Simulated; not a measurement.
# PbGeS4Li2, PBE: a self-consistent calculation at fixed positions

Program: an electronic-structure code (development build), plane waves with its own PAW datasets. The cell is strained, with displaced atoms. It was generated, and needn't be a real material.

## Input

Lengths are in Å, energies in eV and positions fractional. Keys for the starting density, mixing and convergence are left out.

```yaml
crystal:
  lattice:
    - [-3.267779, 3.295868, 3.933908]
    - [3.268263, -3.280066, 3.921035]
    - [3.240949, 3.253236, -3.920628]
  atoms:
    - { symbol: Pb, position: [0.995958, 0.988409, 0.999963] }
    - { symbol: Ge, position: [0.493835, 0.524588, 0.981624] }
    - { symbol: S, position: [0.408675, 0.40921, 0.545434] }
    - { symbol: S, position: [0.513988, 0.070125, 0.957122] }
    - { symbol: S, position: [0.843265, 0.849143, 0.38195] }
    - { symbol: S, position: [0.163288, 0.518932, 0.01369] }
    - { symbol: Li, position: [0.748646, 0.273112, 0.459794] }
    - { symbol: Li, position: [0.267078, 0.795775, 0.510432] }
kpoints:
  mp_grid: { grid: [4, 4, 4], shift: [0.0, 0.5, 0.0] }
magnetization:
  spin_polarized: false
scf:
  occupations: { method: fermi_dirac }
  lower_state_search: "off"
hamiltonian:
  pseudopotentials: { kind: paw }
  xc: pbe
basis:
  ecutwfc: 420
```

## Result

- Free energy: -20224.3628 eV per cell, -2528.0453 eV per atom (its zero depends on the PAW datasets)
- Energy extrapolated to zero smearing: -20224.3628 eV per cell
- Valence electrons: 58
- k-points at the start of the run: 32
- Spin: not polarised

Electrons near each atom are the smooth valence density's integral over a sphere (radii in Å: Pb 1.40, Ge 1.40, S 1.32, Li 1.40). The spheres may overlap, only waves up to 11 Å⁻¹ are summed, and the values aren't ionic charges.

| Atom | Electrons |
|---|---|
| Pb 1 | 11.81 |
| Ge 2 | 13.38 |
| S 3 | 5.37 |
| S 4 | 5.30 |
| S 5 | 5.40 |
| S 6 | 5.45 |
| Li 7 | 2.72 |
| Li 8 | 3.09 |

Long-wave Fourier components of the smooth valence density, as its integral over the cell times exp(-iG·r), in electrons:

| h k l | d, Å | Re | Im |
|---|---|---|---|
| 1 0 0 | 5.040 | -4.96 | -2.36 |
| 0 1 -1 | 5.020 | -2.86 | 3.43 |
| 0 1 0 | 5.012 | -2.16 | 2.37 |
| 1 0 -1 | 5.011 | -4.61 | 1.54 |
| 1 -1 0 | 4.636 | 18.9 | 3.04 |
| 0 0 1 | 4.598 | 18.4 | 0.01 |
| 1 1 -1 | 3.927 | 9.41 | -1.25 |
| 1 -1 1 | 3.274 | 12.0 | 3.09 |
| 1 -1 -1 | 3.255 | 11.4 | 3.73 |
| 2 0 -1 | 3.001 | 20.7 | -9.41 |
| 0 2 -1 | 2.993 | 21.6 | -12.6 |
| 1 1 0 | 2.991 | 17.2 | 7.38 |
| 1 1 -2 | 2.982 | 18.9 | 4.18 |
| 2 -1 0 | 2.752 | 0.42 | 1.25 |

This state isn't known to be the ground state.
